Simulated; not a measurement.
# NiSn8Mg2, PBE: a self-consistent calculation at fixed positions

Program: an electronic-structure code (development build), plane waves with its own PAW datasets. The cell is a crystal's, with a point defect. It was generated, and needn't be a real material.

## Input

Lengths are in Å, energies in eV and positions fractional. Keys for the starting density, mixing and convergence are left out.

```yaml
crystal:
  lattice:
    - [-5.8e-05, 6.783307, 2.5e-05]
    - [6.783551, -5.8e-05, -7.0e-06]
    - [3.391752, 3.391604, -5.620441]
  atoms:
    - { symbol: Ni, position: [0.713686, 0.763411, 0.516257] }
    - { symbol: Sn, position: [0.686772, 0.497467, 0.307281] }
    - { symbol: Sn, position: [0.497681, 0.999059, 0.322396] }
    - { symbol: Sn, position: [0.009761, 0.227996, 0.278694] }
    - { symbol: Sn, position: [0.172904, 0.686219, 0.278691] }
    - { symbol: Sn, position: [0.795201, 0.319329, 0.700941] }
    - { symbol: Sn, position: [0.968832, 0.775397, 0.765604] }
    - { symbol: Sn, position: [0.504668, 0.961472, 0.730093] }
    - { symbol: Sn, position: [0.325547, 0.47417, 0.705897] }
    - { symbol: Mg, position: [0.011902, 0.980362, 0.005781] }
    - { symbol: Mg, position: [0.489427, 0.505712, 0.01404] }
kpoints:
  mp_grid: { grid: [3, 3, 3], shift: [0.0, 0.0, 0.0] }
magnetization:
  spin_polarized: false
scf:
  occupations: { method: fermi_dirac }
  lower_state_search: "off"
hamiltonian:
  pseudopotentials: { kind: paw }
  xc: pbe
basis:
  ecutwfc: 420
```

## Result

- Free energy: -57879.7811 eV per cell, -5261.7983 eV per atom (its zero depends on the PAW datasets)
- Energy extrapolated to zero smearing: -57879.6885 eV per cell
- Valence electrons: 150
- k-points at the start of the run: 14
- Spin: not polarised

Electrons near each atom are the smooth valence density's integral over a sphere (radii in Å: Ni 1.38, Sn 1.40, Mg 1.40). The spheres may overlap, only waves up to 11 Å⁻¹ are summed, and the values aren't ionic charges.

| Atom | Electrons |
|---|---|
| Ni 1 | 17.68 |
| Sn 2 | 12.34 |
| Sn 3 | 12.25 |
| Sn 4 | 12.24 |
| Sn 5 | 12.29 |
| Sn 6 | 12.26 |
| Sn 7 | 12.21 |
| Sn 8 | 12.36 |
| Sn 9 | 12.30 |
| Mg 10 | 8.98 |
| Mg 11 | 9.03 |

Long-wave Fourier components of the smooth valence density, as its integral over the cell times exp(-iG·r), in electrons:

| h k l | d, Å | Re | Im |
|---|---|---|---|
| 0 1 1 | 5.808 | -3.38 | -9.01 |
| 0 1 0 | 5.808 | -4.93 | 18.9 |
| 1 0 0 | 5.808 | -5.16 | 17.9 |
| 1 0 1 | 5.808 | 4.51 | -23.7 |
| 0 0 1 | 5.620 | -19.4 | 1.76 |
| 1 -1 0 | 4.797 | 5.12 | 3.50 |
| 1 1 1 | 4.797 | 8.77 | 3.19 |
| 1 -1 -1 | 3.649 | 8.12 | -10.4 |
| 1 -1 1 | 3.649 | 7.98 | -2.65 |
| 1 1 0 | 3.648 | 2.10 | -2.27 |
| 1 1 2 | 3.648 | 3.51 | -7.68 |
| 0 2 1 | 3.392 | -2.95 | -4.89 |
| 2 0 1 | 3.392 | 0.64 | 3.58 |
| 0 1 2 | 3.280 | 2.01 | 18.5 |

This state isn't known to be the ground state.
